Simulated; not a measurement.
# Mg10Au2Sb4, r2SCAN: a self-consistent calculation at fixed positions

Program: an electronic-structure code (development build), plane waves with its own PAW datasets. The cell is a known structure type with other elements put in, at an estimated volume. It was generated, and needn't be a real material.

## Input

Lengths are in Å, energies in eV and positions fractional. Keys for the starting density, mixing and convergence are left out.

```yaml
crystal:
  lattice:
    - [4.965659, 0.0, 0.0]
    - [-2.48283, 4.300391, 0.0]
    - [0.0, 0.0, 16.652716]
  atoms:
    - { symbol: Mg, position: [0.3333, 0.6667, 0.5499] }
    - { symbol: Mg, position: [0.6666, 0.3333, 0.0499] }
    - { symbol: Mg, position: [0.3333, 0.6667, 0.9501] }
    - { symbol: Mg, position: [0.6667, 0.3334, 0.4501] }
    - { symbol: Mg, position: [0.0, 0.0, 0.1475] }
    - { symbol: Mg, position: [0.0, 0.0, 0.6475] }
    - { symbol: Mg, position: [0.0, 0.0, 0.3525] }
    - { symbol: Mg, position: [0.0, 0.0, 0.8525] }
    - { symbol: Mg, position: [0.3333, 0.6667, 0.75] }
    - { symbol: Mg, position: [0.6666, 0.3333, 0.25] }
    - { symbol: Au, position: [0.3333, 0.6667, 0.25] }
    - { symbol: Au, position: [0.6666, 0.3333, 0.75] }
    - { symbol: Sb, position: [0.3333, 0.6667, 0.378] }
    - { symbol: Sb, position: [0.6666, 0.3333, 0.878] }
    - { symbol: Sb, position: [0.3333, 0.6667, 0.122] }
    - { symbol: Sb, position: [0.6667, 0.3334, 0.622] }
kpoints:
  mp_grid: { grid: [4, 4, 1], shift: [0.0, 0.0, 0.5] }
magnetization:
  spin_polarized: false
scf:
  occupations: { method: fermi_dirac }
  lower_state_search: "off"
hamiltonian:
  pseudopotentials: { kind: paw }
  xc: r2scan
basis:
  ecutwfc: 500
```

## Result

- Free energy: -71579.3617 eV per cell, -4473.7101 eV per atom (its zero depends on the PAW datasets)
- Energy extrapolated to zero smearing: -71579.3245 eV per cell
- Valence electrons: 198
- k-points at the start of the run: 10
- Spin: not polarised

Electrons near each atom are the smooth valence density's integral over a sphere (radii in Å: Mg 1.40, Au 1.40, Sb 1.40). The spheres may overlap, only waves up to 11 Å⁻¹ are summed, and the values aren't ionic charges.

| Atom | Electrons |
|---|---|
| Mg 1 | 8.85 |
| Mg 2 | 8.85 |
| Mg 3 | 8.85 |
| Mg 4 | 8.85 |
| Mg 5 | 8.90 |
| Mg 6 | 8.90 |
| Mg 7 | 8.90 |
| Mg 8 | 8.90 |
| Mg 9 | 8.89 |
| Mg 10 | 8.89 |
| Au 11 | 18.79 |
| Au 12 | 18.79 |
| Sb 13 | 13.73 |
| Sb 14 | 13.74 |
| Sb 15 | 13.74 |
| Sb 16 | 13.73 |

Long-wave Fourier components of the smooth valence density, as its integral over the cell times exp(-iG·r), in electrons:

| h k l | d, Å | Re | Im |
|---|---|---|---|
| 0 0 2 | 8.326 | -32.3 | 0.00 |
| 0 1 0 | 4.300 | -29.2 | 0.01 |
| 1 -1 0 | 4.300 | -29.2 | -0.02 |
| 1 0 0 | 4.300 | -29.2 | -0.01 |
| 0 1 1 | 4.164 | 29.4 | -0.01 |
| 0 1 -1 | 4.164 | -29.4 | 0.00 |
| 1 -1 1 | 4.164 | 29.4 | 0.01 |
| 1 -1 -1 | 4.164 | -29.4 | -0.01 |
| 1 0 1 | 4.164 | -29.4 | -0.01 |
| 1 0 -1 | 4.164 | 29.4 | 0.00 |
| 0 0 4 | 4.163 | -16.3 | 0.00 |
| 0 1 2 | 3.821 | -0.38 | 0.01 |
| 0 1 -2 | 3.821 | -0.38 | 0.00 |
| 1 -1 2 | 3.821 | -0.37 | 0.00 |

This state isn't known to be the ground state.
